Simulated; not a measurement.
# Ge2, PBE: a self-consistent calculation at fixed positions

Program: an electronic-structure code (development build), plane waves with its own PAW datasets. The system is an isolated atom, molecule or cluster in a periodic box.

## Input

Lengths are in Å, energies in eV and positions fractional. Keys for the starting density, mixing and convergence are left out.

```yaml
crystal:
  lattice:
    - [10.340089, 0.0, 0.0]
    - [0.0, 7.781392, 0.0]
    - [0.0, 0.0, 10.150474]
  atoms:
    - { symbol: Ge, position: [0.004872, 0.401365, 0.857986] }
    - { symbol: Ge, position: [0.220268, 0.548475, 0.667559] }
kpoints:
  mp_grid: { grid: [1, 1, 1], shift: [0.0, 0.0, 0.0] }
magnetization:
  spin_polarized: false
scf:
  occupations: { method: fermi_dirac }
  lower_state_search: "off"
hamiltonian:
  pseudopotentials: { kind: paw }
  xc: pbe
basis:
  ecutwfc: 420
```

## Result

- Free energy: -8584.1493 eV per cell, -4292.0746 eV per atom (its zero depends on the PAW datasets)
- Energy extrapolated to zero smearing: -8584.0035 eV per cell
- Valence electrons: 28
- k-points at the start of the run: 1
- Spin: not polarised

Electrons near each atom are the smooth valence density's integral over a sphere (radii in Å: Ge 1.40). The spheres may overlap, only waves up to 11 Å⁻¹ are summed, and the values aren't ionic charges.

| Atom | Electrons |
|---|---|
| Ge 1 | 12.33 |
| Ge 2 | 12.33 |

Long-wave Fourier components of the smooth valence density, as its integral over the cell times exp(-iG·r), in electrons:

| h k l | d, Å | Re | Im |
|---|---|---|---|
| 1 0 0 | 10.340 | 15.9 | -13.6 |
| 0 0 1 | 10.150 | 1.77 | 22.1 |
| 0 1 0 | 7.781 | -23.0 | -3.66 |
| 1 0 1 | 7.244 | 18.2 | 18.1 |
| 1 0 -1 | 7.244 | -4.43 | -6.12 |
| 1 1 0 | 6.218 | -8.96 | 5.49 |
| 1 -1 0 | 6.218 | -15.9 | 18.7 |
| 0 1 1 | 6.176 | 1.92 | -24.8 |
| 0 1 -1 | 6.176 | -2.88 | 11.9 |
| 1 1 1 | 5.302 | -12.2 | -16.7 |
| 1 1 -1 | 5.302 | -1.73 | -3.40 |
| 1 -1 1 | 5.302 | -18.2 | -13.1 |
| 1 -1 -1 | 5.302 | 11.7 | 11.8 |
| 2 0 0 | 5.170 | 0.81 | -5.13 |

This state isn't known to be the ground state.
